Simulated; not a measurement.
# Co2N4C2, PBE: a self-consistent calculation at fixed positions

Program: an electronic-structure code (development build), plane waves with its own PAW datasets. The cell is strained, with displaced atoms. It was generated, and needn't be a real material.

## Input

Lengths are in Å, energies in eV and positions fractional. Keys for the starting density, mixing and convergence are left out.

```yaml
crystal:
  lattice:
    - [1.592028, 2.828206, 0.12192]
    - [-1.620187, 2.844464, 0.079972]
    - [0.122598, 0.340668, 9.223998]
  atoms:
    - { symbol: Co, position: [0.991696, 0.009151, 0.497203] }
    - { symbol: Co, position: [0.99418, 0.009168, 0.997203] }
    - { symbol: "N", position: [0.668781, 0.662023, 0.380849] }
    - { symbol: "N", position: [0.328488, 0.334095, 0.874709] }
    - { symbol: "N", position: [0.650993, 0.683071, 0.120407] }
    - { symbol: "N", position: [0.33952, 0.342585, 0.619089] }
    - { symbol: C, position: [0.675668, 0.669655, 0.253458] }
    - { symbol: C, position: [0.331872, 0.339368, 0.747162] }
kpoints:
  mp_grid: { grid: [6, 6, 2], shift: [0.5, 0.5, 0.0] }
magnetization:
  spin_polarized: false
scf:
  occupations: { method: gaussian, width: 0.2663 }
  lower_state_search: "off"
hamiltonian:
  pseudopotentials: { kind: paw }
  xc: pbe
basis:
  ecutwfc: 420
```

## Result

- Free energy: -12286.2803 eV per cell, -1535.7850 eV per atom (its zero depends on the PAW datasets)
- Energy extrapolated to zero smearing: -12286.2009 eV per cell
- Valence electrons: 62
- k-points at the start of the run: 36
- Spin: not polarised

Electrons near each atom are the smooth valence density's integral over a sphere (radii in Å: Co 1.39, N 1.02, C 1.06). The spheres may overlap, only waves up to 11 Å⁻¹ are summed, and the values aren't ionic charges.

| Atom | Electrons |
|---|---|
| Co 1 | 16.56 |
| Co 2 | 16.46 |
| N 3 | 5.45 |
| N 4 | 5.43 |
| N 5 | 5.29 |
| N 6 | 5.43 |
| C 7 | 5.41 |
| C 8 | 5.60 |

Long-wave Fourier components of the smooth valence density, as the integral over the cell of the density times exp(-iG·r), in electrons:

| h k l | d, Å | Re | Im |
|---|---|---|---|
| 0 0 1 | 9.204 | -0.30 | 0.11 |
| 0 0 2 | 4.602 | 24.3 | 1.05 |
| 0 0 3 | 3.068 | -0.11 | -0.21 |
| 1 1 0 | 2.830 | 16.0 | -0.10 |
| 0 1 0 | 2.807 | 15.8 | -1.16 |
| 1 0 0 | 2.780 | 15.6 | 0.96 |
| 1 1 1 | 2.762 | -11.2 | -0.11 |
| 1 0 1 | 2.705 | 10.7 | -0.36 |
| 0 1 1 | 2.694 | 11.1 | -0.28 |
| 0 1 -1 | 2.676 | -10.2 | 0.51 |
| 1 1 -1 | 2.652 | 10.4 | -0.56 |
| 1 0 -1 | 2.618 | -10.3 | -0.37 |
| 1 1 2 | 2.493 | 24.5 | -0.03 |
| 1 0 2 | 2.444 | 23.4 | 2.31 |

This state isn't known to be the ground state. Spin polarisation was switched off, and a magnetic state may lie much lower.
